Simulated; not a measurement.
# Fe2P4, a composed functional +U: a self-consistent calculation at fixed positions

Program: an electronic-structure code (development build), plane waves with its own PAW datasets. The cell is a known structure type with other elements put in, at an estimated volume. It was generated, and needn't be a real material.

## Input

Lengths are in Å, energies in eV and positions fractional. Keys for the starting density, mixing and convergence are left out.

```yaml
crystal:
  lattice:
    - [5.116712, 0.0, 0.0]
    - [0.0, 5.734984, 0.0]
    - [0.0, 0.0, 2.80477]
  atoms:
    - { symbol: Fe, position: [0.0, 0.0, 0.0] }
    - { symbol: Fe, position: [0.5, 0.5, 0.5] }
    - { symbol: P, position: [0.1885, 0.3561, 0.0] }
    - { symbol: P, position: [0.8115, 0.6439, 0.0] }
    - { symbol: P, position: [0.6885, 0.1439, 0.5] }
    - { symbol: P, position: [0.3115, 0.8561, 0.5] }
kpoints:
  mp_grid: { grid: [4, 3, 6], shift: [0.5, 0.5, 0.0] }
magnetization:
  spin_polarized: false
scf:
  occupations: { method: cold, width: 0.1991 }
  lower_state_search: "off"
hamiltonian:
  pseudopotentials: { kind: paw }
  xc:
    exchange: { pbe: { weight: 1.0, kappa: 0.917, mu: 0.203 } }
    correlation: lda
  hubbard: { projectors: atomic, sites: [{ species: Fe, l: d, u_eff: 2.44 }] }
basis:
  ecutwfc: 420
```

## Result

- Free energy: -12079.2612 eV per cell, -2013.2102 eV per atom (its zero depends on the PAW datasets)
- Energy extrapolated to zero smearing: -12079.2612 eV per cell
- Valence electrons: 52
- k-points at the start of the run: 16
- Spin: not polarised

Electrons near each atom are the smooth valence density's integral over a sphere (radii in Å: Fe 1.40, P 1.39). The spheres may overlap, only waves up to 11 Å⁻¹ are summed, and the values aren't ionic charges.

| Atom | Electrons |
|---|---|
| Fe 1 | 16.58 |
| Fe 2 | 16.58 |
| P 3 | 4.72 |
| P 4 | 4.72 |
| P 5 | 4.72 |
| P 6 | 4.72 |

Eigenvalues of the Hubbard occupation matrices (for one spin):

- Fe 1 3d: 0.59 0.70 0.77 0.90 0.91
- Fe 2 3d: 0.59 0.70 0.77 0.90 0.91

Long-wave Fourier components of the smooth valence density, as its integral over the cell times exp(-iG·r), in electrons:

| h k l | d, Å | Re | Im |
|---|---|---|---|
| 1 1 0 | 3.818 | 23.4 | 0.00 |
| 1 -1 0 | 3.818 | 23.4 | 0.00 |
| 0 2 0 | 2.868 | 20.9 | 0.00 |
| 2 0 0 | 2.558 | 17.4 | 0.00 |
| 0 1 1 | 2.520 | 17.9 | 0.00 |
| 0 1 -1 | 2.520 | 17.9 | 0.00 |
| 1 2 0 | 2.502 | 3.74 | 0.00 |
| 1 -2 0 | 2.502 | -3.74 | 0.00 |
| 1 0 1 | 2.459 | 22.0 | 0.00 |
| 1 0 -1 | 2.459 | 22.0 | 0.00 |
| 2 1 0 | 2.336 | -1.85 | 0.00 |
| 2 -1 0 | 2.336 | 1.85 | 0.00 |
| 1 1 1 | 2.260 | -2.14 | 0.00 |
| 1 1 -1 | 2.260 | -2.14 | 0.00 |

This state isn't known to be the ground state.
